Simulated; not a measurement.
# Br6Pr2, PBE: a self-consistent calculation at fixed positions

Program: an electronic-structure code (development build), plane waves with its own PAW datasets. The cell matches entry 1539212 of the Crystallography Open Database, at 1.009 times its volume per atom.

## Input

Lengths are in Å, energies in eV and positions fractional. Keys for the starting density, mixing and convergence are left out.

```yaml
crystal:
  lattice:
    - [3.955324, 6.850819, 0.0]
    - [-3.955324, 6.850819, 0.0]
    - [0.0, 0.0, 4.408513]
  atoms:
    - { symbol: Br, position: [0.2971, 0.0858, 0.25] }
    - { symbol: Br, position: [0.9142, 0.3829, 0.75] }
    - { symbol: Br, position: [0.6171, 0.2971, 0.25] }
    - { symbol: Br, position: [0.7029, 0.9142, 0.75] }
    - { symbol: Br, position: [0.0858, 0.6171, 0.25] }
    - { symbol: Br, position: [0.3829, 0.7029, 0.75] }
    - { symbol: Pr, position: [0.6667, 0.6666, 0.25] }
    - { symbol: Pr, position: [0.3334, 0.3333, 0.75] }
kpoints:
  mp_grid: { grid: [3, 3, 4], shift: [0.0, 0.0, 0.5] }
magnetization:
  spin_polarized: false
scf:
  occupations: { method: fermi_dirac }
  lower_state_search: "off"
hamiltonian:
  pseudopotentials: { kind: paw }
  xc: pbe
basis:
  ecutwfc: 420
```

## Result

- Free energy: -30581.8490 eV per cell, -3822.7311 eV per atom (its zero depends on the PAW datasets)
- Energy extrapolated to zero smearing: -30581.3080 eV per cell
- Valence electrons: 68
- k-points at the start of the run: 10
- Spin: not polarised

Electrons near each atom are the smooth valence density's integral over a sphere (radii in Å: Br 1.40, Pr 1.40). The spheres may overlap, only waves up to 11 Å⁻¹ are summed, and the values aren't ionic charges.

| Atom | Electrons |
|---|---|
| Br 1 | 6.11 |
| Br 2 | 6.11 |
| Br 3 | 6.11 |
| Br 4 | 6.11 |
| Br 5 | 6.11 |
| Br 6 | 6.11 |
| Pr 7 | 10.28 |
| Pr 8 | 10.28 |

Long-wave Fourier components of the smooth valence density, as its integral over the cell times exp(-iG·r), in electrons:

| h k l | d, Å | Re | Im |
|---|---|---|---|
| 0 1 0 | 6.851 | -12.6 | 0.00 |
| 1 0 0 | 6.851 | -12.6 | 0.00 |
| 1 1 0 | 6.851 | -12.6 | 0.00 |
| 1 -1 0 | 3.955 | 5.40 | -0.01 |
| 1 2 0 | 3.955 | 5.40 | 0.00 |
| 2 1 0 | 3.955 | 5.40 | 0.00 |
| 0 1 1 | 3.707 | 5.99 | 0.00 |
| 0 1 -1 | 3.707 | -5.99 | 0.00 |
| 1 0 1 | 3.707 | 5.99 | 0.00 |
| 1 0 -1 | 3.707 | -5.99 | 0.00 |
| 1 1 1 | 3.707 | -5.99 | 0.00 |
| 1 1 -1 | 3.707 | 5.99 | 0.00 |
| 0 2 0 | 3.425 | -8.25 | 0.00 |
| 2 0 0 | 3.425 | -8.25 | 0.00 |

This state isn't known to be the ground state.
